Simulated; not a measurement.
# Si2HoAu2, a composed functional: a self-consistent calculation at fixed positions

Program: an electronic-structure code (development build), plane waves with its own PAW datasets. The cell is a known structure type with other elements put in, at an estimated volume. It was generated, and needn't be a real material.

## Input

Lengths are in Å, energies in eV and positions fractional. Keys for the starting density, mixing and convergence are left out.

```yaml
crystal:
  lattice:
    - [0.0, 4.1478552, 0.0]
    - [4.1478552, 0.0, 0.0]
    - [2.0739276, 2.0739276, -4.99060361]
  atoms:
    - { symbol: Si, position: [0.39, 0.39, 0.22] }
    - { symbol: Si, position: [0.61, 0.61, 0.78] }
    - { symbol: Ho, position: [0.0, 0.0, 0.0] }
    - { symbol: Au, position: [0.75, 0.25, 0.5] }
    - { symbol: Au, position: [0.25, 0.75, 0.5] }
kpoints:
  mp_grid: { grid: [5, 5, 4], shift: [0.0, 0.0, 0.5] }
magnetization:
  spin_polarized: false
scf:
  occupations: { method: methfessel_paxton, width: 0.0177 }
  lower_state_search: "off"
hamiltonian:
  pseudopotentials: { kind: paw }
  xc: { exchange: { slater: 0.2, b88: 0.8 }, correlation: pbe }
basis:
  ecutwfc: 420
```

## Result

- Free energy: -38758.4733 eV per cell, -7751.6947 eV per atom (its zero depends on the PAW datasets)
- Energy extrapolated to zero smearing: -38758.4731 eV per cell
- Valence electrons: 67
- k-points at the start of the run: 30
- Spin: not polarised

Electrons near each atom are the smooth valence density's integral over a sphere (radii in Å: Si 1.40, Ho 1.40, Au 1.40). The spheres may overlap, only waves up to 11 Å⁻¹ are summed, and the values aren't ionic charges.

| Atom | Electrons |
|---|---|
| Si 1 | 3.84 |
| Si 2 | 3.84 |
| Ho 3 | 19.00 |
| Au 4 | 18.17 |
| Au 5 | 18.17 |

Long-wave Fourier components of the smooth valence density, as its integral over the cell times exp(-iG·r), in electrons:

| h k l | d, Å | Re | Im |
|---|---|---|---|
| 0 0 1 | 4.991 | -13.0 | 0.00 |
| 0 1 0 | 3.830 | 12.8 | 0.00 |
| 0 1 1 | 3.830 | 12.8 | 0.00 |
| 1 0 0 | 3.830 | 12.8 | 0.00 |
| 1 0 1 | 3.830 | 12.8 | 0.00 |
| 1 1 1 | 2.933 | -7.58 | 0.00 |
| 1 -1 0 | 2.933 | -7.58 | 0.00 |
| 0 1 2 | 2.595 | 12.7 | 0.00 |
| 0 1 -1 | 2.595 | 12.7 | 0.00 |
| 1 0 2 | 2.595 | 12.7 | 0.00 |
| 1 0 -1 | 2.595 | 12.7 | 0.00 |
| 1 1 0 | 2.529 | 31.8 | 0.00 |
| 1 1 2 | 2.529 | 31.8 | 0.00 |
| 1 -1 1 | 2.529 | 31.8 | 0.00 |

This state isn't known to be the ground state.
